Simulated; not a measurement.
# K4Hg2Mn2S8, PBE: a self-consistent calculation at fixed positions

Program: an electronic-structure code (development build), plane waves with its own PAW datasets. The cell is a known structure type with other elements put in, then strained and with its atoms displaced. It was generated, and needn't be a real material.

## Input

Lengths are in Å, energies in eV and positions fractional. Keys for the starting density, mixing and convergence are left out.

```yaml
crystal:
  lattice:
    - [-5.75125, 0.007324, 0.005884]
    - [2.864329, 0.034926, 10.996264]
    - [2.867465, 6.385701, 0.019452]
  atoms:
    - { symbol: K, position: [0.19304, 0.384194, 0.758563] }
    - { symbol: K, position: [0.550529, 0.111282, 0.747585] }
    - { symbol: K, position: [0.793335, 0.608042, 0.24548] }
    - { symbol: K, position: [0.446487, 0.890995, 0.251509] }
    - { symbol: Hg, position: [0.621779, 0.25153, 0.246485] }
    - { symbol: Hg, position: [0.378091, 0.754048, 0.748159] }
    - { symbol: Mn, position: [0.124177, 0.249882, 0.257867] }
    - { symbol: Mn, position: [0.885657, 0.749215, 0.756881] }
    - { symbol: S, position: [0.874425, 0.136024, 0.449081] }
    - { symbol: S, position: [0.256972, 0.129638, 0.039977] }
    - { symbol: S, position: [0.779543, 0.36954, 0.041167] }
    - { symbol: S, position: [0.585848, 0.363624, 0.445268] }
    - { symbol: S, position: [0.137207, 0.867091, 0.56007] }
    - { symbol: S, position: [0.728533, 0.861611, 0.945257] }
    - { symbol: S, position: [0.208634, 0.635553, 0.941812] }
    - { symbol: S, position: [0.415515, 0.637969, 0.545172] }
kpoints:
  mp_grid: { grid: [4, 2, 3], shift: [0.5, 0.0, 0.0] }
magnetization:
  spin_polarized: false
scf:
  occupations: { method: fermi_dirac }
  lower_state_search: "off"
hamiltonian:
  pseudopotentials: { kind: paw }
  xc: pbe
basis:
  ecutwfc: 420
```

## Result

- Free energy: -48788.4257 eV per cell, -3049.2766 eV per atom (its zero depends on the PAW datasets)
- Energy extrapolated to zero smearing: -48788.1461 eV per cell
- Valence electrons: 154
- k-points at the start of the run: 12
- Spin: not polarised

Electrons near each atom are the smooth valence density's integral over a sphere (radii in Å: K 1.40, Hg 1.40, Mn 1.40, S 1.32). The spheres may overlap, only waves up to 11 Å⁻¹ are summed, and the values aren't ionic charges.

| Atom | Electrons |
|---|---|
| K 1 | 7.83 |
| K 2 | 7.83 |
| K 3 | 7.83 |
| K 4 | 7.83 |
| Hg 5 | 19.64 |
| Hg 6 | 19.84 |
| Mn 7 | 14.15 |
| Mn 8 | 14.24 |
| S 9 | 5.50 |
| S 10 | 5.42 |
| S 11 | 5.47 |
| S 12 | 5.62 |
| S 13 | 5.64 |
| S 14 | 5.65 |
| S 15 | 5.54 |
| S 16 | 5.51 |

Long-wave Fourier components of the smooth valence density, as its integral over the cell times exp(-iG·r), in electrons:

| h k l | d, Å | Re | Im |
|---|---|---|---|
| 0 1 0 | 10.999 | 0.45 | -0.14 |
| 0 0 1 | 6.389 | 0.71 | 0.94 |
| 0 1 1 | 5.542 | -51.3 | 1.60 |
| 0 1 -1 | 5.508 | 50.0 | -0.41 |
| 0 2 0 | 5.500 | -59.9 | 1.12 |
| 1 0 0 | 5.112 | -14.3 | -0.69 |
| 1 -1 0 | 5.101 | -14.3 | -1.46 |
| 1 -1 -1 | 5.098 | 13.6 | -0.19 |
| 1 0 -1 | 5.096 | -14.9 | -0.19 |
| 1 1 0 | 4.278 | 1.01 | -1.48 |
| 1 -2 -1 | 4.265 | 1.49 | -0.08 |
| 1 1 -1 | 4.261 | -1.24 | 1.70 |
| 1 -2 0 | 4.259 | 0.77 | 1.92 |
| 0 2 1 | 4.183 | -0.17 | -0.71 |

This state isn't known to be the ground state.
